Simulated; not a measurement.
# P2Cr6, a composed functional: a self-consistent calculation at fixed positions

Program: an electronic-structure code (development build), plane waves with its own PAW datasets. The cell is a known structure type with other elements put in, then strained and with its atoms displaced. It was generated, and needn't be a real material.

## Input

Lengths are in Å, energies in eV and positions fractional. Keys for the starting density, mixing and convergence are left out.

```yaml
crystal:
  lattice:
    - [2.154231, 3.734992, 0.00353]
    - [-2.148356, 3.7316, 0.000576]
    - [0.005258, 0.00422, 7.677636]
  atoms:
    - { symbol: P, position: [0.354615, 0.292555, 0.261056] }
    - { symbol: P, position: [0.651762, 0.69481, 0.70118] }
    - { symbol: Cr, position: [0.017961, 0.992026, 0.280597] }
    - { symbol: Cr, position: [0.964889, 0.982376, 0.773539] }
    - { symbol: Cr, position: [0.363725, 0.296089, 0.580532] }
    - { symbol: Cr, position: [0.623793, 0.68007, 0.088197] }
    - { symbol: Cr, position: [0.333592, 0.304419, 0.913268] }
    - { symbol: Cr, position: [0.704314, 0.633159, 0.422625] }
kpoints:
  mp_grid: { grid: [3, 3, 2], shift: [0, 0, 0] }
magnetization:
  spin_polarized: false
scf:
  occupations: { method: fermi_dirac }
hamiltonian:
  pseudopotentials: { kind: paw }
  xc:
    exchange: pbe
    correlation: pbe
    exx: { coeff: 0.197, omega: 0.314 }
basis:
  ecutwfc: 420
```

## Result

The hybrid ran on the mesh above. Its free energy and density were then corrected to a 5×5×3 mesh, by adding the change that a PBE run showed between the two meshes.

- Free energy: -21763.4542 eV per cell, -2720.4318 eV per atom (its zero depends on the PAW datasets)
- Valence electrons: 94
- k-points at the start of the run: 10
- Spin: not polarised

Electrons near each atom are the smooth valence density's integral over a sphere (radii in Å: P 1.39, Cr 1.40). The spheres may overlap, only waves up to 11 Å⁻¹ are summed, and the values aren't ionic charges.

| Atom | Electrons |
|---|---|
| P 1 | 4.74 |
| P 2 | 4.93 |
| Cr 3 | 13.33 |
| Cr 4 | 13.30 |
| Cr 5 | 13.39 |
| Cr 6 | 13.11 |
| Cr 7 | 13.19 |
| Cr 8 | 13.58 |

Long-wave Fourier components of the smooth valence density, as the integral over the cell of the density times exp(-iG·r), in electrons:

| h k l | d, Å | Re | Im |
|---|---|---|---|
| 0 0 1 | 7.678 | -2.86 | 0.04 |
| 0 0 2 | 3.839 | -3.49 | 5.67 |
| 1 1 0 | 3.733 | -3.98 | 0.72 |
| 1 0 0 | 3.731 | -4.98 | 1.66 |
| 0 1 0 | 3.725 | 1.52 | -1.02 |
| 1 1 1 | 3.359 | -16.6 | -2.41 |
| 1 0 1 | 3.358 | 7.59 | -3.94 |
| 1 1 -1 | 3.356 | 18.6 | 1.85 |
| 1 0 -1 | 3.353 | -11.7 | -2.52 |
| 0 1 -1 | 3.353 | -11.3 | -1.09 |
| 0 1 1 | 3.351 | 15.0 | 3.20 |
| 1 1 2 | 2.678 | -25.4 | 0.53 |
| 1 0 2 | 2.678 | -23.4 | 10.2 |
| 1 1 -2 | 2.675 | -20.8 | -7.04 |

This state isn't known to be the ground state. Spin polarisation was switched off, and a magnetic state may lie much lower.
